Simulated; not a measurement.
# La3NAl, r2SCAN: a self-consistent calculation at fixed positions

Program: an electronic-structure code (development build), plane waves with its own PAW datasets. The cell is a known structure type with other elements put in, at an estimated volume, with no exact symmetry. It was generated, and needn't be a real material.

## Input

Lengths are in Å, energies in eV and positions fractional. Keys for the starting density, mixing and convergence are left out.

```yaml
crystal:
  lattice:
    - [4.88351774, 0.02593388, -0.04417631]
    - [0.02593388, 4.97945569, -0.02746176]
    - [-0.04417631, -0.02746176, 4.82488266]
  atoms:
    - { symbol: La, position: [0.511382, 0.486483, 0.000304] }
    - { symbol: La, position: [0.994841, 0.50086, 0.491463] }
    - { symbol: La, position: [0.492712, 0.009349, 0.498519] }
    - { symbol: "N", position: [0.497935, 0.509867, 0.508276] }
    - { symbol: Al, position: [0.016418, 0.993527, 0.003474] }
kpoints:
  mp_grid: { grid: [4, 4, 4], shift: [0.0, 0.0, 0.0] }
magnetization:
  spin_polarized: false
scf:
  occupations: { method: fermi_dirac }
  lower_state_search: "off"
hamiltonian:
  pseudopotentials: { kind: paw }
  xc: r2scan
basis:
  ecutwfc: 500
```

## Result

- Free energy: -19723.1670 eV per cell, -3944.6334 eV per atom (its zero depends on the PAW datasets)
- Energy extrapolated to zero smearing: -19723.1282 eV per cell
- Valence electrons: 41
- k-points at the start of the run: 36
- Spin: not polarised

Electrons near each atom are the smooth valence density's integral over a sphere (radii in Å: La 1.40, N 1.02, Al 1.40). The spheres may overlap, only waves up to 11 Å⁻¹ are summed, and the values aren't ionic charges.

| Atom | Electrons |
|---|---|
| La 1 | 8.40 |
| La 2 | 8.38 |
| La 3 | 8.35 |
| N 4 | 5.00 |
| Al 5 | 1.95 |

Long-wave Fourier components of the smooth valence density, as its integral over the cell times exp(-iG·r), in electrons:

| h k l | d, Å | Re | Im |
|---|---|---|---|
| 0 1 0 | 4.979 | -9.97 | -0.66 |
| 1 0 0 | 4.883 | -9.88 | 0.17 |
| 0 0 1 | 4.824 | -9.82 | -0.27 |
| 1 1 0 | 3.504 | -0.21 | -0.26 |
| 0 1 -1 | 3.484 | -0.19 | -0.36 |
| 1 -1 0 | 3.468 | -0.24 | -1.31 |
| 1 0 -1 | 3.463 | -0.22 | 0.81 |
| 0 1 1 | 3.446 | -0.20 | -0.36 |
| 1 0 1 | 3.401 | -0.18 | -0.07 |
| 1 1 -1 | 2.864 | 7.90 | -0.15 |
| 1 -1 -1 | 2.823 | 7.58 | -0.72 |
| 1 -1 1 | 2.809 | 7.42 | 0.04 |
| 1 1 1 | 2.808 | 7.50 | 0.61 |
| 0 2 0 | 2.490 | 11.3 | -0.25 |

This state isn't known to be the ground state.
